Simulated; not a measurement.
# Ba2CeO6H, PBE: a self-consistent calculation at fixed positions

Program: an electronic-structure code (development build), plane waves with its own PAW datasets. The cell is a known structure type with other elements put in, at an estimated volume. It was generated, and needn't be a real material.

## Input

Lengths are in Å, energies in eV and positions fractional. Keys for the starting density, mixing and convergence are left out.

```yaml
crystal:
  lattice:
    - [0.0, 4.086548, 4.086548]
    - [4.086548, 0.0, 4.086548]
    - [4.086548, 4.086548, 0.0]
  atoms:
    - { symbol: Ba, position: [0.25, 0.25, 0.25] }
    - { symbol: Ba, position: [0.75, 0.75, 0.75] }
    - { symbol: Ce, position: [0.5, 0.5, 0.5] }
    - { symbol: O, position: [0.75, 0.25, 0.25] }
    - { symbol: O, position: [0.25, 0.75, 0.25] }
    - { symbol: O, position: [0.25, 0.75, 0.75] }
    - { symbol: O, position: [0.75, 0.25, 0.75] }
    - { symbol: O, position: [0.25, 0.25, 0.75] }
    - { symbol: O, position: [0.75, 0.75, 0.25] }
    - { symbol: H, position: [0.0, 0.0, 0.0] }
kpoints:
  mp_grid: { grid: [4, 4, 4], shift: [0.0, 0.0, 0.0] }
magnetization:
  spin_polarized: false
scf:
  occupations: { method: tetrahedron }
hamiltonian:
  pseudopotentials: { kind: paw }
  xc: pbe
basis:
  ecutwfc: 420
```

## Result

- Free energy: -21896.4920 eV per cell, -2189.6492 eV per atom (its zero depends on the PAW datasets)
- Valence electrons: 69
- k-points at the start of the run: 8
- Spin: not polarised

Electrons near each atom are the smooth valence density's integral over a sphere (radii in Å: Ba 1.40, Ce 1.40, O 0.95, H 0.66). The spheres may overlap, only waves up to 11 Å⁻¹ are summed, and the values aren't ionic charges.

| Atom | Electrons |
|---|---|
| Ba 1 | 7.39 |
| Ba 2 | 7.39 |
| Ce 3 | 10.51 |
| O 4 | 5.57 |
| O 5 | 5.57 |
| O 6 | 5.57 |
| O 7 | 5.57 |
| O 8 | 5.57 |
| O 9 | 5.57 |
| H 10 | 0.32 |

Long-wave Fourier components of the smooth valence density, as its integral over the cell times exp(-iG·r), in electrons:

| h k l | d, Å | Re | Im |
|---|---|---|---|
| 0 0 1 | 4.719 | -7.16 | 0.00 |
| 0 1 0 | 4.719 | -7.16 | 0.00 |
| 1 0 0 | 4.719 | -7.16 | 0.00 |
| 1 1 1 | 4.719 | -7.16 | 0.00 |
| 0 1 1 | 4.087 | 7.20 | 0.00 |
| 1 0 1 | 4.087 | 7.20 | 0.00 |
| 1 1 0 | 4.087 | 7.20 | 0.00 |
| 0 1 -1 | 2.890 | 2.39 | 0.00 |
| 1 0 -1 | 2.890 | 2.39 | 0.00 |
| 1 1 2 | 2.890 | 2.39 | 0.00 |
| 1 -1 0 | 2.890 | 2.39 | 0.00 |
| 1 2 1 | 2.890 | 2.39 | 0.00 |
| 2 1 1 | 2.890 | 2.39 | 0.00 |
| 0 1 2 | 2.464 | -2.70 | 0.00 |

This state isn't known to be the ground state.
